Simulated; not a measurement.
# N4P2Li2, LDA: a self-consistent calculation at fixed positions

Program: an electronic-structure code (development build), plane waves with its own PAW datasets. The cell matches entry 1540914 of the Crystallography Open Database, at 0.973 times its volume per atom.

## Input

Lengths are in Å, energies in eV and positions fractional. Keys for the starting density, mixing and convergence are left out.

```yaml
crystal:
  lattice:
    - [0.0, 4.533268, 0.0]
    - [4.533268, 0.0, 0.0]
    - [2.266634, 2.266634, -3.526535]
  atoms:
    - { symbol: "N", position: [0.375, 0.2949, 0.75] }
    - { symbol: "N", position: [0.7051, 0.125, 0.25] }
    - { symbol: "N", position: [0.875, 0.9551, 0.75] }
    - { symbol: "N", position: [0.0449, 0.625, 0.25] }
    - { symbol: P, position: [0.0, 0.0, 0.0] }
    - { symbol: P, position: [0.75, 0.25, 0.5] }
    - { symbol: Li, position: [0.5, 0.5, 0.0] }
    - { symbol: Li, position: [0.25, 0.75, 0.5] }
kpoints:
  mp_grid: { grid: [5, 5, 5], shift: [0.0, 0.0, 0.5] }
magnetization:
  spin_polarized: false
scf:
  occupations: { method: fermi_dirac }
  lower_state_search: "off"
hamiltonian:
  pseudopotentials: { kind: paw }
  xc: lda
total_charge: 1
basis:
  ecutwfc: 420
```

## Result

- Free energy: -3365.1547 eV per cell, -420.6443 eV per atom (its zero depends on the PAW datasets)
- Energy extrapolated to zero smearing: -3365.0821 eV per cell
- Valence electrons: 35
- k-points at the start of the run: 18
- Spin: not polarised

Electrons near each atom are the smooth valence density's integral over a sphere (radii in Å: N 1.02, P 1.39, Li 1.40). The spheres may overlap, only waves up to 11 Å⁻¹ are summed, and the values aren't ionic charges.

| Atom | Electrons |
|---|---|
| N 1 | 5.25 |
| N 2 | 5.25 |
| N 3 | 5.25 |
| N 4 | 5.25 |
| P 5 | 7.72 |
| P 6 | 7.72 |
| Li 7 | 3.27 |
| Li 8 | 3.27 |

Long-wave Fourier components of the smooth valence density, as its integral over the cell times exp(-iG·r), in electrons:

| h k l | d, Å | Re | Im |
|---|---|---|---|
| 0 1 0 | 3.813 | 2.95 | -2.95 |
| 0 1 1 | 3.813 | 2.95 | 2.95 |
| 1 0 0 | 3.813 | 2.95 | 2.95 |
| 1 0 1 | 3.813 | 2.95 | -2.95 |
| 1 1 0 | 2.372 | 4.94 | 9.65 |
| 1 1 2 | 2.372 | 4.94 | -9.65 |
| 1 -1 1 | 2.372 | 4.94 | 9.65 |
| 1 -1 -1 | 2.372 | 4.94 | -9.65 |
| 0 2 1 | 2.267 | -3.25 | 0.00 |
| 2 0 1 | 2.267 | -3.25 | 0.00 |
| 0 1 2 | 2.087 | -2.67 | 2.67 |
| 0 1 -1 | 2.087 | -2.67 | -2.67 |
| 1 0 2 | 2.087 | -2.67 | -2.67 |
| 1 0 -1 | 2.087 | -2.67 | 2.67 |

This state isn't known to be the ground state.
